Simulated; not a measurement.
# Na6Al2P4, PBE: a self-consistent calculation at fixed positions

Program: an electronic-structure code (development build), plane waves with its own PAW datasets. The cell is strained, with displaced atoms. It was generated, and needn't be a real material.

## Input

Lengths are in Å, energies in eV and positions fractional. Keys for the starting density, mixing and convergence are left out.

```yaml
crystal:
  lattice:
    - [0.027492, 0.023438, 6.152318]
    - [6.861512, -0.022359, 0.030641]
    - [3.395232, 6.491119, -3.035396]
  atoms:
    - { symbol: Na, position: [0.238179, 0.504287, 0.98677] }
    - { symbol: Na, position: [0.745485, 0.50383, 0.994335] }
    - { symbol: Al, position: [0.241664, 0.002149, 0.994707] }
    - { symbol: Al, position: [0.750595, 0.991743, 0.007546] }
    - { symbol: P, position: [0.102131, 0.099791, 0.203278] }
    - { symbol: P, position: [0.905526, 0.89874, 0.806377] }
    - { symbol: P, position: [0.412213, 0.299733, 0.794171] }
    - { symbol: P, position: [0.598664, 0.704207, 0.192638] }
    - { symbol: Na, position: [0.314276, 0.005511, 0.616924] }
    - { symbol: Na, position: [0.687672, 0.999372, 0.383498] }
    - { symbol: Na, position: [0.196437, 0.619181, 0.381493] }
    - { symbol: Na, position: [0.807609, 0.382932, 0.622109] }
kpoints:
  mp_grid: { grid: [3, 3, 3], shift: [0.0, 0.0, 0.5] }
magnetization:
  spin_polarized: false
scf:
  occupations: { method: fermi_dirac }
  lower_state_search: "off"
hamiltonian:
  pseudopotentials: { kind: paw }
  xc: pbe
basis:
  ecutwfc: 420
```

## Result

- Free energy: -13022.5120 eV per cell, -1085.2093 eV per atom (its zero depends on the PAW datasets)
- Energy extrapolated to zero smearing: -13022.5119 eV per cell
- Valence electrons: 80
- k-points at the start of the run: 14
- Spin: not polarised

Electrons near each atom are the smooth valence density's integral over a sphere (radii in Å: Na 1.40, Al 1.40, P 1.39). The spheres may overlap, only waves up to 11 Å⁻¹ are summed, and the values aren't ionic charges.

| Atom | Electrons |
|---|---|
| Na 1 | 8.34 |
| Na 2 | 8.35 |
| Al 3 | 2.22 |
| Al 4 | 2.28 |
| P 5 | 4.52 |
| P 6 | 4.57 |
| P 7 | 4.52 |
| P 8 | 4.55 |
| Na 9 | 8.27 |
| Na 10 | 8.25 |
| Na 11 | 8.26 |
| Na 12 | 8.24 |

Long-wave Fourier components of the smooth valence density, as the integral over the cell of the density times exp(-iG·r), in electrons:

| h k l | d, Å | Re | Im |
|---|---|---|---|
| 0 0 1 | 6.514 | 1.84 | 1.12 |
| 0 1 0 | 6.087 | -3.76 | 0.37 |
| 0 1 1 | 6.054 | -3.64 | -0.33 |
| 1 0 0 | 5.580 | -0.40 | 0.04 |
| 1 0 -1 | 5.546 | 1.19 | 0.55 |
| 1 1 0 | 4.601 | -0.43 | 0.06 |
| 1 -1 -1 | 4.560 | -0.59 | 0.12 |
| 1 1 1 | 3.760 | 7.57 | -0.23 |
| 1 1 -1 | 3.756 | -7.45 | -0.17 |
| 1 -1 0 | 3.754 | -8.38 | -0.25 |
| 1 -1 -2 | 3.718 | 8.94 | 0.67 |
| 0 1 -1 | 3.680 | -23.5 | 1.87 |
| 0 1 2 | 3.658 | -22.8 | -0.44 |
| 1 0 1 | 3.561 | 0.83 | 0.39 |

This state isn't known to be the ground state.
